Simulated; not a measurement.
# CsK2, PBE: a self-consistent calculation at fixed positions

Program: an electronic-structure code (development build), plane waves with its own PAW datasets. The cell is a known structure type with other elements put in, at an estimated volume. It was generated, and needn't be a real material.

## Input

Lengths are in Å, energies in eV and positions fractional. Keys for the starting density, mixing and convergence are left out.

```yaml
crystal:
  lattice:
    - [0.0, 4.252287, 4.252287]
    - [4.252287, 0.0, 4.252287]
    - [4.252287, 4.252287, 0.0]
  atoms:
    - { symbol: Cs, position: [0.0, 0.0, 0.0] }
    - { symbol: K, position: [0.25, 0.25, 0.25] }
    - { symbol: K, position: [0.75, 0.75, 0.75] }
kpoints:
  mp_grid: { grid: [4, 4, 4], shift: [0.0, 0.0, 0.0] }
magnetization:
  spin_polarized: false
scf:
  occupations: { method: fermi_dirac }
  lower_state_search: "off"
hamiltonian:
  pseudopotentials: { kind: paw }
  xc: pbe
basis:
  ecutwfc: 420
```

## Result

- Free energy: -8744.5758 eV per cell, -2914.8586 eV per atom (its zero depends on the PAW datasets)
- Energy extrapolated to zero smearing: -8744.5243 eV per cell
- Valence electrons: 27
- k-points at the start of the run: 8
- Spin: not polarised

Electrons near each atom are the smooth valence density's integral over a sphere (radii in Å: Cs 1.40, K 1.40). The spheres may overlap, only waves up to 11 Å⁻¹ are summed, and the values aren't ionic charges.

| Atom | Electrons |
|---|---|
| Cs 1 | 6.70 |
| K 2 | 7.85 |
| K 3 | 7.85 |

Long-wave Fourier components of the smooth valence density, as its integral over the cell times exp(-iG·r), in electrons:

| h k l | d, Å | Re | Im |
|---|---|---|---|
| 0 0 1 | 4.910 | 5.45 | 0.00 |
| 0 1 0 | 4.910 | 5.45 | 0.00 |
| 1 0 0 | 4.910 | 5.45 | 0.00 |
| 1 1 1 | 4.910 | 5.45 | 0.00 |
| 0 1 1 | 4.252 | -7.71 | 0.00 |
| 1 0 1 | 4.252 | -7.71 | 0.00 |
| 1 1 0 | 4.252 | -7.71 | 0.00 |
| 0 1 -1 | 3.007 | 13.1 | 0.00 |
| 1 0 -1 | 3.007 | 13.1 | 0.00 |
| 1 1 2 | 3.007 | 13.1 | 0.00 |
| 1 2 1 | 3.007 | 13.1 | 0.00 |
| 1 -1 0 | 3.007 | 13.1 | 0.00 |
| 2 1 1 | 3.007 | 13.1 | 0.00 |
| 0 1 2 | 2.564 | 2.03 | 0.00 |

This state isn't known to be the ground state.
